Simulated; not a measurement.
# Ce3Ga3Y3, r2SCAN: a self-consistent calculation at fixed positions

Program: an electronic-structure code (development build), plane waves with its own PAW datasets. The cell is a known structure type with other elements put in, at an estimated volume. It was generated, and needn't be a real material.

## Input

Lengths are in Å, energies in eV and positions fractional. Keys for the starting density, mixing and convergence are left out.

```yaml
crystal:
  lattice:
    - [3.88354108, 6.72648952, 0.0]
    - [-3.88354108, 6.72648952, 0.0]
    - [0.0, 0.0, 4.72346433]
  atoms:
    - { symbol: Ce, position: [0.57308, 0.42692, 0.5], spin: 1.0 }
    - { symbol: Ce, position: [0.42692, 0.0, 0.5], spin: 1.0 }
    - { symbol: Ce, position: [0.0, 0.57308, 0.5], spin: 1.0 }
    - { symbol: Ga, position: [0.3333, 0.3334, 0.0] }
    - { symbol: Ga, position: [0.6667, 0.6666, 0.0] }
    - { symbol: Ga, position: [0.0, 0.0, 0.5] }
    - { symbol: "Y", position: [0.2443, 0.7557, 0.0] }
    - { symbol: "Y", position: [0.7557, 0.0, 0.0] }
    - { symbol: "Y", position: [0.0, 0.2443, 0.0] }
kpoints:
  mp_grid: { grid: [3, 3, 4], shift: [0.0, 0.0, 0.5] }
magnetization:
  spin_polarized: true
scf:
  occupations: { method: fermi_dirac }
hamiltonian:
  pseudopotentials: { kind: paw }
  xc: r2scan
basis:
  ecutwfc: 500
```

## Result

- Free energy: -42723.0323 eV per cell, -4747.0036 eV per atom (its zero depends on the PAW datasets)
- Energy extrapolated to zero smearing: -42722.8526 eV per cell
- Valence electrons: 108
- k-points at the start of the run: 8
- Spin: collinear
- Total spin moment of the cell: about 6.2 μB

Electrons near each atom are the smooth valence density's integral over a sphere (radii in Å: Ce 1.40, Ga 1.40, Y 1.40). The spheres may overlap, only waves up to 11 Å⁻¹ are summed, and the values aren't ionic charges. The spin moments are the program's own, from other spheres that don't overlap.

| Atom | Electrons | Spin moment, μB |
|---|---|---|
| Ce 1 | 9.29 | 1.24 |
| Ce 2 | 9.29 | 1.24 |
| Ce 3 | 9.29 | 1.24 |
| Ga 4 | 12.13 | -0.10 |
| Ga 5 | 12.13 | -0.10 |
| Ga 6 | 12.14 | -0.12 |
| Y 7 | 8.91 | 0.24 |
| Y 8 | 8.91 | 0.24 |
| Y 9 | 8.91 | 0.24 |

Long-wave Fourier components of the smooth valence density, as its integral over the cell times exp(-iG·r), in electrons:

| h k l | d, Å | Re | Im |
|---|---|---|---|
| 0 1 0 | 6.726 | 2.16 | 0.00 |
| 1 1 0 | 6.726 | 2.17 | 0.00 |
| 1 0 0 | 6.726 | 2.17 | 0.00 |
| 0 0 1 | 4.723 | 11.1 | 0.00 |
| 1 2 0 | 3.884 | 17.3 | 1.93 |
| 1 -1 0 | 3.884 | 17.3 | 1.93 |
| 2 1 0 | 3.884 | 17.3 | -1.93 |
| 0 1 1 | 3.866 | -8.46 | 0.00 |
| 0 1 -1 | 3.866 | -8.46 | 0.00 |
| 1 1 1 | 3.866 | -8.44 | 0.00 |
| 1 1 -1 | 3.866 | -8.44 | 0.00 |
| 1 0 1 | 3.866 | -8.44 | 0.00 |
| 1 0 -1 | 3.866 | -8.44 | 0.00 |
| 0 2 0 | 3.363 | 6.21 | 0.00 |

This state isn't known to be the ground state. An open f shell has many self-consistent states, and a run often ends in a higher one.
